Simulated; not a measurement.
# Au3RbSe2, r2SCAN: a self-consistent calculation at fixed positions

Program: an electronic-structure code (development build), plane waves with its own PAW datasets. The cell is a slab in vacuum. It was generated, and needn't be a real material.

## Input

Lengths are in Å, energies in eV and positions fractional. Keys for the starting density, mixing and convergence are left out.

```yaml
crystal:
  lattice:
    - [6.225772, 0.0, 0.0]
    - [-3.074679, 5.383301, 0.0]
    - [0.0, 0.0, 20.5816494]
  atoms:
    - { symbol: Au, position: [0.502407, 0.015053, 0.41298925] }
    - { symbol: Au, position: [0.996497, 0.499505, 0.42211766] }
    - { symbol: Au, position: [0.475634, 0.463714, 0.4206112] }
    - { symbol: Rb, position: [0.032819, 0.032498, 0.54125839] }
    - { symbol: Se, position: [0.673502, 0.319028, 0.49921273] }
    - { symbol: Se, position: [0.359118, 0.698044, 0.58701075] }
kpoints:
  mp_grid: { grid: [4, 4, 1], shift: [0.0, 0.5, 0.0] }
magnetization:
  spin_polarized: false
scf:
  occupations: { method: gaussian, width: 0.0474 }
  lower_state_search: "off"
hamiltonian:
  pseudopotentials: { kind: paw }
  xc: r2scan
efield:
  axis: 3
  dipole_correction: true
basis:
  ecutwfc: 500
```

## Result

- Free energy: -53721.7531 eV per cell, -8953.6255 eV per atom (its zero depends on the PAW datasets)
- Energy extrapolated to zero smearing: -53721.7374 eV per cell
- Valence electrons: 98
- k-points at the start of the run: 8
- Spin: not polarised

Electrons near each atom are the smooth valence density's integral over a sphere (radii in Å: Au 1.40, Rb 1.40, Se 1.40). The spheres may overlap, only waves up to 11 Å⁻¹ are summed, and the values aren't ionic charges.

| Atom | Electrons |
|---|---|
| Au 1 | 17.73 |
| Au 2 | 17.76 |
| Au 3 | 17.72 |
| Rb 4 | 7.44 |
| Se 5 | 15.16 |
| Se 6 | 14.67 |

Long-wave Fourier components of the smooth valence density, as the integral over the cell of the density times exp(-iG·r), in electrons:

| h k l | d, Å | Re | Im |
|---|---|---|---|
| 0 0 1 | 20.582 | -87.0 | -17.1 |
| 0 0 2 | 10.291 | 57.9 | 28.8 |
| 0 0 3 | 6.861 | -20.8 | -31.6 |
| 1 0 0 | 5.406 | -24.9 | -1.86 |
| 0 1 0 | 5.383 | -19.7 | -5.81 |
| 1 -1 0 | 5.373 | -25.4 | -1.85 |
| 1 0 1 | 5.229 | 26.3 | 5.39 |
| 1 0 -1 | 5.229 | 16.0 | -5.42 |
| 0 1 1 | 5.208 | 8.47 | 13.0 |
| 0 1 -1 | 5.208 | 26.8 | 0.94 |
| 1 -1 1 | 5.199 | 14.6 | 9.18 |
| 1 -1 -1 | 5.199 | 29.7 | -2.81 |
| 0 0 4 | 5.145 | -12.6 | 25.6 |
| 1 0 2 | 4.786 | -20.2 | -4.27 |

This state isn't known to be the ground state.
